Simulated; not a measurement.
# N4Os2, PBEsol: a self-consistent calculation at fixed positions

Program: an electronic-structure code (development build), plane waves with its own PAW datasets. The cell is a known structure type with other elements put in, at an estimated volume. It was generated, and needn't be a real material.

## Input

Lengths are in Å, energies in eV and positions fractional. Keys for the starting density, mixing and convergence are left out.

```yaml
crystal:
  lattice:
    - [3.104132, 0.0, 0.0]
    - [0.0, 3.104132, 0.0]
    - [0.0, 0.0, 6.220834]
  atoms:
    - { symbol: "N", position: [0.0, 0.0, 0.0] }
    - { symbol: "N", position: [0.5, 0.5, 0.0] }
    - { symbol: "N", position: [0.5, 0.0, 0.643] }
    - { symbol: "N", position: [0.0, 0.5, 0.357] }
    - { symbol: Os, position: [0.5, 0.0, 0.28] }
    - { symbol: Os, position: [0.0, 0.5, 0.72] }
kpoints:
  mp_grid: { grid: [6, 6, 3], shift: [0.0, 0.0, 0.5] }
magnetization:
  spin_polarized: false
scf:
  occupations: { method: fermi_dirac }
  lower_state_search: "off"
hamiltonian:
  pseudopotentials: { kind: paw }
  xc: pbesol
basis:
  ecutwfc: 420
```

## Result

- Free energy: -24005.4622 eV per cell, -4000.9104 eV per atom (its zero depends on the PAW datasets)
- Energy extrapolated to zero smearing: -24005.3720 eV per cell
- Valence electrons: 52
- k-points at the start of the run: 20
- Spin: not polarised

Electrons near each atom are the smooth valence density's integral over a sphere (radii in Å: N 1.02, Os 1.40). The spheres may overlap, only waves up to 11 Å⁻¹ are summed, and the values aren't ionic charges.

| Atom | Electrons |
|---|---|
| N 1 | 4.50 |
| N 2 | 4.50 |
| N 3 | 4.75 |
| N 4 | 4.75 |
| Os 5 | 14.71 |
| Os 6 | 14.71 |

Long-wave Fourier components of the smooth valence density, as its integral over the cell times exp(-iG·r), in electrons:

| h k l | d, Å | Re | Im |
|---|---|---|---|
| 0 0 1 | 6.221 | -1.77 | 0.00 |
| 0 0 2 | 3.110 | -12.1 | 0.00 |
| 0 1 1 | 2.777 | 0.00 | -11.4 |
| 0 1 -1 | 2.777 | 0.00 | 11.4 |
| 1 0 1 | 2.777 | 0.00 | 11.4 |
| 1 0 -1 | 2.777 | 0.00 | -11.4 |
| 0 1 2 | 2.197 | 0.00 | -0.13 |
| 0 1 -2 | 2.197 | 0.00 | 0.13 |
| 1 0 2 | 2.197 | 0.00 | 0.13 |
| 1 0 -2 | 2.197 | 0.00 | -0.13 |
| 1 1 0 | 2.195 | -12.0 | 0.00 |
| 1 -1 0 | 2.195 | -12.0 | 0.00 |
| 0 0 3 | 2.074 | 13.7 | 0.00 |
| 1 1 1 | 2.070 | 8.85 | 0.00 |

This state isn't known to be the ground state.
